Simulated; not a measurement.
# Cs2NaScCl6, PBE: a self-consistent calculation at fixed positions

Program: an electronic-structure code (development build), plane waves with its own PAW datasets. The cell is a known structure type with other elements put in, then strained and with its atoms displaced. It was generated, and needn't be a real material.

## Input

Lengths are in Å, energies in eV and positions fractional. Keys for the starting density, mixing and convergence are left out.

```yaml
crystal:
  lattice:
    - [-0.001233, 5.209519, 5.230866]
    - [5.217979, 0.004952, 5.224681]
    - [5.222141, 5.207497, 0.00079]
  atoms:
    - { symbol: Cs, position: [0.243258, 0.252614, 0.258192] }
    - { symbol: Cs, position: [0.747832, 0.745958, 0.755084] }
    - { symbol: Na, position: [0.49885, 0.49893, 0.497072] }
    - { symbol: Sc, position: [0.007091, 0.996238, 0.996331] }
    - { symbol: Cl, position: [0.233699, 0.766255, 0.772228] }
    - { symbol: Cl, position: [0.773843, 0.234841, 0.762966] }
    - { symbol: Cl, position: [0.771516, 0.227466, 0.235471] }
    - { symbol: Cl, position: [0.234953, 0.770613, 0.22975] }
    - { symbol: Cl, position: [0.769501, 0.770537, 0.22317] }
    - { symbol: Cl, position: [0.226349, 0.228896, 0.770967] }
kpoints:
  mp_grid: { grid: [3, 3, 3], shift: [0.0, 0.0, 0.0] }
magnetization:
  spin_polarized: false
scf:
  occupations: { method: fermi_dirac, width: 0.0424 }
  lower_state_search: "off"
hamiltonian:
  pseudopotentials: { kind: paw }
  xc: pbe
basis:
  ecutwfc: 420
```

## Result

- Free energy: -21461.3245 eV per cell, -2146.1324 eV per atom (its zero depends on the PAW datasets)
- Energy extrapolated to zero smearing: -21461.3245 eV per cell
- Valence electrons: 80
- k-points at the start of the run: 14
- Spin: not polarised

Electrons near each atom are the smooth valence density's integral over a sphere (radii in Å: Cs 1.40, Na 1.40, Sc 1.40, Cl 1.28). The spheres may overlap, only waves up to 11 Å⁻¹ are summed, and the values aren't ionic charges.

| Atom | Electrons |
|---|---|
| Cs 1 | 6.69 |
| Cs 2 | 6.69 |
| Na 3 | 8.23 |
| Sc 4 | 9.84 |
| Cl 5 | 6.28 |
| Cl 6 | 6.27 |
| Cl 7 | 6.27 |
| Cl 8 | 6.28 |
| Cl 9 | 6.27 |
| Cl 10 | 6.29 |

Long-wave Fourier components of the smooth valence density, as its integral over the cell times exp(-iG·r), in electrons:

| h k l | d, Å | Re | Im |
|---|---|---|---|
| 1 0 0 | 6.029 | 5.81 | -0.46 |
| 1 1 1 | 6.027 | 5.51 | -0.25 |
| 0 0 1 | 6.026 | 5.41 | 0.07 |
| 0 1 0 | 6.019 | 5.21 | 0.15 |
| 1 1 0 | 5.227 | 16.2 | -1.10 |
| 0 1 1 | 5.221 | 16.1 | 1.40 |
| 1 0 1 | 5.206 | 16.1 | 0.13 |
| 1 0 -1 | 3.696 | 14.4 | -0.47 |
| 1 2 1 | 3.692 | 14.3 | -0.22 |
| 2 1 1 | 3.691 | 14.3 | -0.18 |
| 1 1 2 | 3.687 | 14.2 | 0.98 |
| 0 1 -1 | 3.686 | 14.3 | 1.20 |
| 1 -1 0 | 3.685 | 14.2 | 0.21 |
| 2 1 0 | 3.153 | -1.44 | -0.75 |

This state isn't known to be the ground state.
